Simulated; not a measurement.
# Nd2N2S2, PBE: a self-consistent calculation at fixed positions

Program: an electronic-structure code (development build), plane waves with its own PAW datasets. The cell is a known structure type with other elements put in, then strained and with its atoms displaced. It was generated, and needn't be a real material.

## Input

Lengths are in Å, energies in eV and positions fractional. Keys for the starting density, mixing and convergence are left out.

```yaml
crystal:
  lattice:
    - [3.954052, 0.009175, -0.00204]
    - [0.009175, 3.95769, 0.005952]
    - [-0.003586, 0.010465, 6.957778]
  atoms:
    - { symbol: Nd, position: [0.205884, 0.244723, 0.257847], spin: 3, spin_axis: [1.0, 0.0, 0.0] }
    - { symbol: Nd, position: [0.731054, 0.700856, 0.758989], spin: 3, spin_axis: [-0.5, 0.86602, 0.0] }
    - { symbol: "N", position: [0.79056, 0.199746, 0.020846] }
    - { symbol: "N", position: [0.226814, 0.786046, 0.984873] }
    - { symbol: S, position: [0.272603, 0.224919, 0.64264] }
    - { symbol: S, position: [0.706371, 0.756112, 0.340631] }
kpoints:
  mp_grid: { grid: [5, 5, 3], shift: [0.0, 0.5, 0.0] }
magnetization:
  noncollinear: true
  spin_orbit: false
scf:
  occupations: { method: fermi_dirac }
hamiltonian:
  pseudopotentials: { kind: paw }
  xc: pbe
basis:
  ecutwfc: 420
```

## Result

- Free energy: -17237.5090 eV per cell, -2872.9182 eV per atom (its zero depends on the PAW datasets)
- Energy extrapolated to zero smearing: -17237.3784 eV per cell
- Valence electrons: 50
- k-points at the start of the run: 38
- Spin: spinor wavefunctions
- Total spin moment of the cell: about (-0.1, 0.2, 0.0) μB

Electrons near each atom are the smooth valence density's integral over a sphere (radii in Å: Nd 1.40, N 1.02, S 1.32). The spheres may overlap, only waves up to 11 Å⁻¹ are summed, and the values aren't ionic charges. The spin moments are the program's own, under a smooth weight round each atom that overlaps its neighbours', so an atom can show some of a neighbour's spin and they needn't add up to the total.

| Atom | Electrons | Spin moment (x, y, z), μB |
|---|---|---|
| Nd 1 | 11.56 | 2.38, -1.16, 0.00 |
| Nd 2 | 11.48 | -2.39, 1.32, 0.00 |
| N 3 | 4.43 | -0.38, 0.19, 0.00 |
| N 4 | 4.42 | 0.32, -0.17, 0.00 |
| S 5 | 5.38 | 0.03, -0.02, 0.00 |
| S 6 | 5.34 | -0.05, 0.03, 0.00 |

Long-wave Fourier components of the smooth valence density, as its integral over the cell times exp(-iG·r), in electrons:

| h k l | d, Å | Re | Im |
|---|---|---|---|
| 0 0 1 | 6.958 | 3.36 | -0.50 |
| 0 1 0 | 3.958 | 0.54 | -0.28 |
| 1 0 0 | 3.954 | 1.37 | 0.04 |
| 0 0 2 | 3.479 | -10.2 | 1.15 |
| 0 1 1 | 3.445 | -8.97 | -1.22 |
| 1 0 -1 | 3.439 | 11.0 | 3.73 |
| 1 0 1 | 3.436 | -6.77 | -1.71 |
| 0 1 -1 | 3.436 | 11.8 | 3.50 |
| 1 1 0 | 2.804 | -9.49 | -4.96 |
| 1 -1 0 | 2.791 | 10.4 | 0.91 |
| 0 1 2 | 2.617 | -2.20 | -0.56 |
| 1 0 -2 | 2.613 | 3.09 | -0.37 |
| 1 0 2 | 2.611 | -1.90 | -0.93 |
| 0 1 -2 | 2.609 | 7.91 | 0.46 |

This state isn't known to be the ground state. An open f shell has many self-consistent states, and a run often ends in a higher one.
